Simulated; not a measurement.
# NiSnHo, a composed functional: a self-consistent calculation at fixed positions

Program: an electronic-structure code (development build), plane waves with its own PAW datasets. The cell is a known structure type with other elements put in, at an estimated volume. It was generated, and needn't be a real material.

## Input

Lengths are in Å, energies in eV and positions fractional. Keys for the starting density, mixing and convergence are left out.

```yaml
crystal:
  lattice:
    - [0.0, 3.145772, 3.145772]
    - [3.145772, 0.0, 3.145772]
    - [3.145772, 3.145772, 0.0]
  atoms:
    - { symbol: Ni, position: [0.25, 0.25, 0.25] }
    - { symbol: Sn, position: [0.0, 0.0, 0.0] }
    - { symbol: Ho, position: [0.5, 0.5, 0.5] }
kpoints:
  mp_grid: { grid: [3, 3, 3], shift: [0, 0, 0] }
magnetization:
  spin_polarized: false
scf:
  occupations: { method: fermi_dirac }
hamiltonian:
  pseudopotentials: { kind: paw }
  xc:
    exchange: pbe
    correlation: pbe
    exx: { coeff: 0.363, omega: 0.267 }
basis:
  ecutwfc: 420
```

## Result

The hybrid ran on the mesh above. Its free energy and density were then corrected to a 5×5×5 mesh, by adding the change that a PBE run showed between the two meshes.

- Free energy: -23183.7911 eV per cell, -7727.9304 eV per atom (its zero depends on the PAW datasets)
- Valence electrons: 53
- Spin: not polarised

Electrons near each atom are the smooth valence density's integral over a sphere (radii in Å: Ni 1.38, Sn 1.40, Ho 1.40). The spheres may overlap, only waves up to 11 Å⁻¹ are summed, and the values aren't ionic charges.

| Atom | Electrons |
|---|---|
| Ni 1 | 17.91 |
| Sn 2 | 12.44 |
| Ho 3 | 18.82 |

Long-wave Fourier components of the smooth valence density, as the integral over the cell of the density times exp(-iG·r), in electrons:

| h k l | d, Å | Re | Im |
|---|---|---|---|
| 0 1 0 | 3.632 | -5.55 | -14.9 |
| 1 0 0 | 3.632 | -5.55 | -14.9 |
| 1 1 1 | 3.632 | -5.55 | 14.9 |
| 0 0 1 | 3.632 | -5.55 | -14.9 |
| 0 1 1 | 3.146 | 8.25 | 0.00 |
| 1 0 1 | 3.146 | 8.25 | 0.00 |
| 1 1 0 | 3.146 | 8.26 | -0.01 |
| 1 -1 0 | 2.224 | 27.8 | 0.00 |
| 0 1 -1 | 2.224 | 27.8 | 0.00 |
| 1 0 -1 | 2.224 | 27.8 | 0.00 |
| 1 1 2 | 2.224 | 27.7 | 0.00 |
| 1 2 1 | 2.224 | 27.8 | 0.00 |
| 2 1 1 | 2.224 | 27.8 | 0.00 |
| 1 -1 1 | 1.897 | -3.87 | -10.0 |

A later search on this cell and these settings reached a lower state, so the state above isn't the ground state. Spin polarisation was switched off, and a magnetic state may lie much lower.
